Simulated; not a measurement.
# O2C4H7F, r2SCAN: a self-consistent calculation at fixed positions

Program: an electronic-structure code (development build), plane waves with its own PAW datasets. The system is an isolated atom, molecule or cluster in a periodic box.

## Input

Lengths are in Å, energies in eV and positions fractional. Keys for the starting density, mixing and convergence are left out.

```yaml
crystal:
  lattice:
    - [11.817965, 0.0, 0.0]
    - [0.0, 10.448488, 0.0]
    - [0.0, 0.0, 10.297552]
  atoms:
    - { symbol: O, position: [0.689359936, 0.51105204, 0.592999986] }
    - { symbol: C, position: [0.644737285, 0.448639682, 0.498360712] }
    - { symbol: C, position: [0.541901428, 0.5109608, 0.425370927] }
    - { symbol: C, position: [0.444862349, 0.543105262, 0.516267942] }
    - { symbol: C, position: [0.392390536, 0.422400058, 0.581730748] }
    - { symbol: O, position: [0.366493466, 0.615680908, 0.453322186] }
    - { symbol: H, position: [0.665166953, 0.351355475, 0.482514573] }
    - { symbol: H, position: [0.504340131, 0.43641818, 0.356505449] }
    - { symbol: H, position: [0.568148371, 0.588312585, 0.375598532] }
    - { symbol: H, position: [0.488783969, 0.600350131, 0.598238514] }
    - { symbol: F, position: [0.3477549, 0.36180351, 0.480847032] }
    - { symbol: H, position: [0.45533887, 0.363236419, 0.621283515] }
    - { symbol: H, position: [0.334983551, 0.450590282, 0.643494551] }
    - { symbol: H, position: [0.310640064, 0.648644525, 0.522038448] }
kpoints:
  mp_grid: { grid: [1, 1, 1], shift: [0.0, 0.0, 0.0] }
magnetization:
  spin_polarized: false
scf:
  occupations: { method: fermi_dirac }
  lower_state_search: "off"
hamiltonian:
  pseudopotentials: { kind: paw }
  xc: r2scan
basis:
  ecutwfc: 500
```

## Result

- Free energy: -3062.0957 eV per cell, -218.7211 eV per atom (its zero depends on the PAW datasets)
- Energy extrapolated to zero smearing: -3062.0957 eV per cell
- Valence electrons: 42
- k-points at the start of the run: 1
- Spin: not polarised

Electrons near each atom are the smooth valence density's integral over a sphere (radii in Å: O 0.95, C 1.06, H 0.66, F 0.96). The spheres may overlap, only waves up to 11 Å⁻¹ are summed, and the values aren't ionic charges.

| Atom | Electrons |
|---|---|
| O 1 | 5.81 |
| C 2 | 4.74 |
| C 3 | 4.69 |
| C 4 | 4.91 |
| C 5 | 5.23 |
| O 6 | 6.00 |
| H 7 | 0.92 |
| H 8 | 0.82 |
| H 9 | 0.99 |
| H 10 | 0.83 |
| F 11 | 6.92 |
| H 12 | 0.95 |
| H 13 | 1.06 |
| H 14 | 0.91 |

Long-wave Fourier components of the smooth valence density, as its integral over the cell times exp(-iG·r), in electrons:

| h k l | d, Å | Re | Im |
|---|---|---|---|
| 1 0 0 | 11.818 | -27.8 | -4.97 |
| 0 1 0 | 10.448 | -34.3 | -2.92 |
| 0 0 1 | 10.298 | -36.8 | 1.72 |
| 1 1 0 | 7.828 | 21.7 | 2.89 |
| 1 -1 0 | 7.828 | 23.9 | 0.20 |
| 1 0 1 | 7.764 | 22.1 | 5.24 |
| 1 0 -1 | 7.764 | 26.4 | 4.97 |
| 0 1 1 | 7.334 | 31.2 | 0.69 |
| 0 1 -1 | 7.334 | 28.4 | 4.64 |
| 1 1 1 | 6.232 | -18.3 | -4.23 |
| 1 1 -1 | 6.232 | -19.7 | -1.85 |
| 1 -1 1 | 6.232 | -17.6 | 0.43 |
| 1 -1 -1 | 6.232 | -23.6 | -1.89 |
| 2 0 0 | 5.909 | 0.28 | 8.98 |

This state isn't known to be the ground state.
